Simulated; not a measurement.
# Rh4Ni2, PBE: a self-consistent calculation at fixed positions

Program: an electronic-structure code (development build), plane waves with its own PAW datasets. The cell is a known structure type with other elements put in, at an estimated volume. It was generated, and needn't be a real material.

## Input

Lengths are in Å, energies in eV and positions fractional. Keys for the starting density, mixing and convergence are left out.

```yaml
crystal:
  lattice:
    - [0.0, 3.300238, 3.300238]
    - [3.300238, 0.0, 3.300238]
    - [3.300238, 3.300238, 0.0]
  atoms:
    - { symbol: Rh, position: [0.625, 0.625, 0.625] }
    - { symbol: Rh, position: [0.125, 0.625, 0.625] }
    - { symbol: Rh, position: [0.625, 0.625, 0.125] }
    - { symbol: Rh, position: [0.625, 0.125, 0.625] }
    - { symbol: Ni, position: [0.0, 0.0, 0.0] }
    - { symbol: Ni, position: [0.25, 0.25, 0.25] }
kpoints:
  mp_grid: { grid: [5, 5, 5], shift: [0.0, 0.0, 0.0] }
magnetization:
  spin_polarized: false
scf:
  occupations: { method: fermi_dirac, width: 0.1419 }
  lower_state_search: "off"
hamiltonian:
  pseudopotentials: { kind: paw }
  xc: pbe
basis:
  ecutwfc: 420
```

## Result

- Free energy: -37285.0332 eV per cell, -6214.1722 eV per atom (its zero depends on the PAW datasets)
- Energy extrapolated to zero smearing: -37284.6508 eV per cell
- Valence electrons: 104
- k-points at the start of the run: 10
- Spin: not polarised

Electrons near each atom are the smooth valence density's integral over a sphere (radii in Å: Rh 1.40, Ni 1.38). The spheres may overlap, only waves up to 11 Å⁻¹ are summed, and the values aren't ionic charges.

| Atom | Electrons |
|---|---|
| Rh 1 | 17.28 |
| Rh 2 | 17.28 |
| Rh 3 | 17.28 |
| Rh 4 | 17.28 |
| Ni 5 | 17.62 |
| Ni 6 | 17.62 |

Long-wave Fourier components of the smooth valence density, as its integral over the cell times exp(-iG·r), in electrons:

| h k l | d, Å | Re | Im |
|---|---|---|---|
| 0 0 1 | 3.811 | -2.81 | 2.81 |
| 0 1 0 | 3.811 | -2.81 | 2.81 |
| 1 0 0 | 3.811 | -2.81 | 2.81 |
| 1 1 1 | 3.811 | -2.81 | -2.81 |
| 0 1 -1 | 2.334 | 23.5 | 0.00 |
| 1 0 -1 | 2.334 | 23.5 | 0.00 |
| 1 1 2 | 2.334 | 23.5 | 0.00 |
| 1 2 1 | 2.334 | 23.5 | 0.00 |
| 1 -1 0 | 2.334 | 23.5 | 0.00 |
| 2 1 1 | 2.334 | 23.5 | 0.00 |
| 0 1 2 | 1.990 | 19.8 | 19.8 |
| 0 2 1 | 1.990 | 19.8 | 19.8 |
| 1 0 2 | 1.990 | 19.8 | 19.8 |
| 1 2 2 | 1.990 | 19.8 | -19.8 |

This state isn't known to be the ground state.
